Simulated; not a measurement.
# Al4O6, PBE: a self-consistent calculation at fixed positions

Program: an electronic-structure code (development build), plane waves with its own PAW datasets. The cell matches entry 2101054 of the Crystallography Open Database, at 1.005 times its volume per atom.

## Input

Lengths are in Å, energies in eV and positions fractional. Keys for the starting density, mixing and convergence are left out.

```yaml
crystal:
  lattice:
    - [2.380831, 4.123715, 0.0]
    - [-2.380831, 4.123715, 0.0]
    - [0.0, -2.749143, 4.334304]
  atoms:
    - { symbol: Al, position: [0.35221, 0.35221, 0.05663] }
    - { symbol: Al, position: [0.14779, 0.14779, 0.44337] }
    - { symbol: Al, position: [0.64779, 0.64779, 0.94337] }
    - { symbol: Al, position: [0.85221, 0.85221, 0.55663] }
    - { symbol: O, position: [0.94376, 0.55624, 0.75] }
    - { symbol: O, position: [0.25, 0.94376, 0.75] }
    - { symbol: O, position: [0.55624, 0.25, 0.75] }
    - { symbol: O, position: [0.05624, 0.44376, 0.25] }
    - { symbol: O, position: [0.75, 0.05624, 0.25] }
    - { symbol: O, position: [0.44376, 0.75, 0.25] }
kpoints:
  mp_grid: { grid: [5, 5, 4], shift: [0.0, 0.0, 0.5] }
magnetization:
  spin_polarized: false
scf:
  occupations: { method: fermi_dirac }
  lower_state_search: "off"
hamiltonian:
  pseudopotentials: { kind: paw }
  xc: pbe
basis:
  ecutwfc: 420
```

## Result

- Free energy: -5569.5549 eV per cell, -556.9555 eV per atom (its zero depends on the PAW datasets)
- Energy extrapolated to zero smearing: -5569.5549 eV per cell
- Valence electrons: 48
- k-points at the start of the run: 30
- Spin: not polarised

Electrons near each atom are the smooth valence density's integral over a sphere (radii in Å: Al 1.40, O 0.95). The spheres may overlap, only waves up to 11 Å⁻¹ are summed, and the values aren't ionic charges.

| Atom | Electrons |
|---|---|
| Al 1 | 3.91 |
| Al 2 | 3.91 |
| Al 3 | 3.91 |
| Al 4 | 3.91 |
| O 5 | 5.92 |
| O 6 | 5.92 |
| O 7 | 5.92 |
| O 8 | 5.92 |
| O 9 | 5.92 |
| O 10 | 5.92 |

Long-wave Fourier components of the smooth valence density, as its integral over the cell times exp(-iG·r), in electrons:

| h k l | d, Å | Re | Im |
|---|---|---|---|
| 0 1 -1 | 3.482 | -3.88 | 0.00 |
| 1 1 0 | 3.482 | -3.88 | 0.00 |
| 1 0 -1 | 3.482 | -3.88 | 0.00 |
| 0 1 1 | 2.553 | 1.92 | 0.00 |
| 1 1 -2 | 2.553 | 1.92 | 0.00 |
| 1 0 1 | 2.553 | 1.92 | 0.00 |
| 1 2 -1 | 2.381 | -10.7 | 0.00 |
| 1 -1 0 | 2.381 | -10.7 | 0.00 |
| 2 1 -1 | 2.381 | -10.7 | 0.00 |
| 0 0 2 | 2.167 | -20.5 | 0.00 |
| 1 2 -2 | 2.087 | -16.5 | 0.00 |
| 1 2 0 | 2.087 | 16.5 | 0.00 |
| 1 -1 1 | 2.087 | 16.5 | 0.00 |
| 1 -1 -1 | 2.087 | -16.5 | 0.00 |

This state isn't known to be the ground state.
